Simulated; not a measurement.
# Mn4P4, PBE: a self-consistent calculation at fixed positions

Program: an electronic-structure code (development build), plane waves with its own PAW datasets. The cell is strained, with displaced atoms. It was generated, and needn't be a real material.

## Input

Lengths are in Å, energies in eV and positions fractional. Keys for the starting density, mixing and convergence are left out.

```yaml
crystal:
  lattice:
    - [6.020427, 0.000348, 0.093999]
    - [0.000309, 5.086133, 0.023252]
    - [0.050414, 0.014029, 3.188507]
  atoms:
    - { symbol: Mn, position: [0.168316, 0.005089, 0.254986] }
    - { symbol: Mn, position: [0.805505, 0.999681, 0.745784] }
    - { symbol: Mn, position: [0.705081, 0.485059, 0.737686] }
    - { symbol: Mn, position: [0.275262, 0.504826, 0.336861] }
    - { symbol: P, position: [0.569683, 0.17644, 0.239106] }
    - { symbol: P, position: [0.444296, 0.819986, 0.728207] }
    - { symbol: P, position: [0.075797, 0.319267, 0.759401] }
    - { symbol: P, position: [0.923085, 0.694911, 0.258261] }
kpoints:
  mp_grid: { grid: [3, 4, 6], shift: [0.5, 0.5, 0.0] }
magnetization:
  spin_polarized: false
scf:
  occupations: { method: gaussian, width: 0.1885 }
  lower_state_search: "off"
hamiltonian:
  pseudopotentials: { kind: paw }
  xc: pbe
basis:
  ecutwfc: 420
```

## Result

- Free energy: -18621.3472 eV per cell, -2327.6684 eV per atom (its zero depends on the PAW datasets)
- Energy extrapolated to zero smearing: -18621.2449 eV per cell
- Valence electrons: 80
- k-points at the start of the run: 36
- Spin: not polarised

Electrons near each atom are the smooth valence density's integral over a sphere (radii in Å: Mn 1.40, P 1.39). The spheres may overlap, only waves up to 11 Å⁻¹ are summed, and the values aren't ionic charges.

| Atom | Electrons |
|---|---|
| Mn 1 | 15.19 |
| Mn 2 | 15.36 |
| Mn 3 | 15.20 |
| Mn 4 | 15.34 |
| P 5 | 5.00 |
| P 6 | 4.93 |
| P 7 | 5.46 |
| P 8 | 5.28 |

Long-wave Fourier components of the smooth valence density, as the integral over the cell of the density times exp(-iG·r), in electrons:

| h k l | d, Å | Re | Im |
|---|---|---|---|
| 1 0 0 | 6.018 | 5.15 | 0.90 |
| 0 1 0 | 5.086 | 0.40 | -1.08 |
| 1 -1 0 | 3.885 | 10.5 | 1.39 |
| 1 1 0 | 3.884 | 11.8 | 1.48 |
| 0 0 1 | 3.187 | -7.30 | 1.56 |
| 2 0 0 | 3.009 | -27.8 | -4.83 |
| 1 0 1 | 2.854 | -33.0 | 1.53 |
| 1 0 -1 | 2.781 | 34.3 | 7.44 |
| 0 1 1 | 2.712 | 6.24 | -1.99 |
| 0 1 -1 | 2.690 | 4.33 | 1.04 |
| 2 -1 0 | 2.590 | 9.09 | -0.72 |
| 2 1 0 | 2.590 | 0.93 | 0.89 |
| 0 2 0 | 2.543 | 33.9 | 0.75 |
| 1 1 1 | 2.497 | 1.59 | -3.27 |

This state isn't known to be the ground state. Spin polarisation was switched off, and a magnetic state may lie much lower.
